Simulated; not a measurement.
# IrHg, r2SCAN with spin-orbit coupling: a self-consistent calculation at fixed positions

Program: an electronic-structure code (development build), plane waves with its own PAW datasets. The cell is a known structure type with other elements put in, at an estimated volume. It was generated, and needn't be a real material.

## Input

Lengths are in Å, energies in eV and positions fractional. Keys for the starting density, mixing and convergence are left out.

```yaml
crystal:
  lattice:
    - [0.0, 2.505423, 2.505423]
    - [2.505423, 0.0, 2.505423]
    - [2.505423, 2.505423, 0.0]
  atoms:
    - { symbol: Ir, position: [0.0, 0.0, 0.0] }
    - { symbol: Hg, position: [0.5, 0.5, 0.5] }
kpoints:
  mp_grid: { grid: [6, 6, 6], shift: [0.0, 0.0, 0.0] }
magnetization:
  noncollinear: true
  spin_orbit: true
scf:
  occupations: { method: fermi_dirac }
hamiltonian:
  pseudopotentials: { kind: paw_fr }
  xc: r2scan
basis:
  ecutwfc: 500
```

## Result

- Free energy: -25723.8759 eV per cell, -12861.9380 eV per atom (its zero depends on the PAW datasets)
- Energy extrapolated to zero smearing: -25723.8559 eV per cell
- Valence electrons: 37
- k-points at the start of the run: 16
- Spin: spinor wavefunctions, with every site's spin moment under 0.01 μB

Electrons near each atom are the smooth valence density's integral over a sphere (radii in Å: Ir 1.40, Hg 1.40). The spheres may overlap, only waves up to 11 Å⁻¹ are summed, and the values aren't ionic charges.

| Atom | Electrons |
|---|---|
| Ir 1 | 16.39 |
| Hg 2 | 19.35 |

Long-wave Fourier components of the smooth valence density, as its integral over the cell times exp(-iG·r), in electrons:

| h k l | d, Å | Re | Im |
|---|---|---|---|
| 0 0 1 | 2.893 | -2.43 | 0.00 |
| 0 1 0 | 2.893 | -2.43 | 0.00 |
| 1 0 0 | 2.893 | -2.43 | 0.00 |
| 1 1 1 | 2.893 | -2.43 | 0.00 |
| 0 1 1 | 2.505 | 18.6 | 0.00 |
| 1 0 1 | 2.505 | 18.6 | 0.00 |
| 1 1 0 | 2.505 | 18.6 | 0.00 |
| 0 1 -1 | 1.772 | 10.7 | 0.00 |
| 1 0 -1 | 1.772 | 10.7 | 0.00 |
| 1 1 2 | 1.772 | 10.7 | 0.00 |
| 1 2 1 | 1.772 | 10.7 | 0.00 |
| 1 -1 0 | 1.772 | 10.7 | 0.00 |
| 2 1 1 | 1.772 | 10.7 | 0.00 |
| 0 1 2 | 1.511 | -1.40 | 0.00 |

This state isn't known to be the ground state.
